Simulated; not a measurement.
# CaLa2Sb2, a composed functional: a self-consistent calculation at fixed positions

Program: an electronic-structure code (development build), plane waves with its own PAW datasets. The cell is a known structure type with other elements put in, then strained and with its atoms displaced. It was generated, and needn't be a real material.

## Input

Lengths are in Å, energies in eV and positions fractional. Keys for the starting density, mixing and convergence are left out.

```yaml
crystal:
  lattice:
    - [4.95146, 0.058179, 0.022554]
    - [-2.425346, 4.287506, 0.039522]
    - [0.036686, 0.095413, 8.101702]
  atoms:
    - { symbol: Ca, position: [0.028367, 0.049529, 0.994242] }
    - { symbol: La, position: [0.351395, 0.642115, 0.611378] }
    - { symbol: La, position: [0.698788, 0.30199, 0.377751] }
    - { symbol: Sb, position: [0.35124, 0.728999, 0.187949] }
    - { symbol: Sb, position: [0.664008, 0.300202, 0.73868] }
kpoints:
  mp_grid: { grid: [4, 4, 3], shift: [0.5, 0.5, 0.0] }
magnetization:
  spin_polarized: false
scf:
  occupations: { method: fermi_dirac }
  lower_state_search: "off"
hamiltonian:
  pseudopotentials: { kind: paw }
  xc: { exchange: { rpw86: 0.37, rpbe: 0.63 }, correlation: pbesol }
basis:
  ecutwfc: 420
```

## Result

- Free energy: -27445.8135 eV per cell, -5489.1627 eV per atom (its zero depends on the PAW datasets)
- Energy extrapolated to zero smearing: -27445.7372 eV per cell
- Valence electrons: 62
- k-points at the start of the run: 24
- Spin: not polarised

Electrons near each atom are the smooth valence density's integral over a sphere (radii in Å: Ca 1.40, La 1.40, Sb 1.40). The spheres may overlap, only waves up to 11 Å⁻¹ are summed, and the values aren't ionic charges.

| Atom | Electrons |
|---|---|
| Ca 1 | 8.36 |
| La 2 | 8.35 |
| La 3 | 8.35 |
| Sb 4 | 13.27 |
| Sb 5 | 13.39 |

Long-wave Fourier components of the smooth valence density, as its integral over the cell times exp(-iG·r), in electrons:

| h k l | d, Å | Re | Im |
|---|---|---|---|
| 0 0 1 | 8.100 | -0.68 | 0.82 |
| 1 0 0 | 4.338 | -11.6 | 0.28 |
| 0 1 0 | 4.315 | -4.30 | -2.84 |
| 1 -1 0 | 4.252 | -15.2 | 2.53 |
| 0 0 2 | 4.050 | -10.7 | -8.83 |
| 1 0 1 | 3.855 | -2.10 | -5.84 |
| 0 1 1 | 3.846 | 23.6 | 0.35 |
| 1 0 -1 | 3.793 | 18.7 | -5.13 |
| 0 1 -1 | 3.772 | -3.60 | 5.98 |
| 1 -1 -1 | 3.771 | -0.67 | 0.06 |
| 1 -1 1 | 3.758 | 17.3 | 5.07 |
| 1 0 2 | 2.989 | 2.54 | 2.00 |
| 0 1 2 | 2.988 | 20.3 | 3.58 |
| 1 -1 -2 | 2.938 | 6.07 | -0.04 |

This state isn't known to be the ground state.
